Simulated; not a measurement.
# F12Ag2Pd2, a composed functional: a self-consistent calculation at fixed positions

Program: an electronic-structure code (development build), plane waves with its own PAW datasets. The cell is strained, with displaced atoms. It was generated, and needn't be a real material.

## Input

Lengths are in Å, energies in eV and positions fractional. Keys for the starting density, mixing and convergence are left out.

```yaml
crystal:
  lattice:
    - [2.508098, 4.310545, -0.02508]
    - [-5.196195, -0.015315, 0.000539]
    - [-2.349225, -1.321246, 9.651518]
  atoms:
    - { symbol: F, position: [0.390926, 0.996551, 0.123073] }
    - { symbol: F, position: [0.677698, 0.053408, 0.893207] }
    - { symbol: F, position: [0.04696, 0.466313, 0.366758] }
    - { symbol: F, position: [0.993157, 0.548926, 0.63039] }
    - { symbol: Ag, position: [0.413399, 0.432795, 0.505834] }
    - { symbol: F, position: [0.786232, 0.903005, 0.355672] }
    - { symbol: F, position: [0.298056, 0.097586, 0.626171] }
    - { symbol: Ag, position: [0.994785, 0.973232, 0.008527] }
    - { symbol: F, position: [0.521098, 0.226302, 0.365012] }
    - { symbol: F, position: [0.582786, 0.86464, 0.647717] }
    - { symbol: F, position: [0.967654, 0.231217, 0.129559] }
    - { symbol: F, position: [0.958722, 0.668122, 0.868596] }
    - { symbol: F, position: [0.57407, 0.52131, 0.119747] }
    - { symbol: F, position: [0.343702, 0.454104, 0.85123] }
    - { symbol: Pd, position: [0.721289, 0.178731, 0.262751] }
    - { symbol: Pd, position: [0.309105, 0.815681, 0.774461] }
kpoints:
  mp_grid: { grid: [4, 4, 2], shift: [0.0, 0.0, 0.0] }
magnetization:
  spin_polarized: false
scf:
  occupations: { method: fermi_dirac }
  lower_state_search: "off"
hamiltonian:
  pseudopotentials: { kind: paw }
  xc: { exchange: r2scan, correlation: pbe }
basis:
  ecutwfc: 500
```

## Result

- Free energy: -38876.1805 eV per cell, -2429.7613 eV per atom (its zero depends on the PAW datasets)
- Energy extrapolated to zero smearing: -38876.0478 eV per cell
- Valence electrons: 158
- k-points at the start of the run: 20
- Spin: not polarised

Electrons near each atom are the smooth valence density's integral over a sphere (radii in Å: F 0.96, Ag 1.40, Pd 1.40). The spheres may overlap, only waves up to 11 Å⁻¹ are summed, and the values aren't ionic charges.

| Atom | Electrons |
|---|---|
| F 1 | 6.79 |
| F 2 | 6.78 |
| F 3 | 6.78 |
| F 4 | 6.64 |
| Ag 5 | 18.24 |
| F 6 | 6.91 |
| F 7 | 6.92 |
| Ag 8 | 18.10 |
| F 9 | 6.86 |
| F 10 | 6.68 |
| F 11 | 6.75 |
| F 12 | 6.70 |
| F 13 | 6.63 |
| F 14 | 6.68 |
| Pd 15 | 19.20 |
| Pd 16 | 17.97 |

Long-wave Fourier components of the smooth valence density, as its integral over the cell times exp(-iG·r), in electrons:

| h k l | d, Å | Re | Im |
|---|---|---|---|
| 0 0 1 | 9.643 | 3.01 | -0.29 |
| 0 0 2 | 4.822 | -2.98 | 3.19 |
| 0 1 0 | 4.441 | 13.4 | -8.05 |
| 1 -1 -1 | 4.347 | -1.75 | 1.99 |
| 0 1 1 | 4.263 | -8.55 | 6.82 |
| 1 0 0 | 4.260 | -9.72 | -1.95 |
| 1 -1 0 | 4.247 | -5.69 | 4.84 |
| 1 0 -1 | 4.117 | -8.36 | 9.67 |
| 0 1 -1 | 3.838 | 58.9 | 13.1 |
| 1 -1 -2 | 3.729 | 56.3 | 2.41 |
| 1 0 1 | 3.709 | 51.7 | 3.63 |
| 1 -1 1 | 3.547 | 7.35 | -3.95 |
| 0 1 2 | 3.516 | -9.74 | -9.19 |
| 1 0 -2 | 3.442 | 16.1 | -10.8 |

This state isn't known to be the ground state.
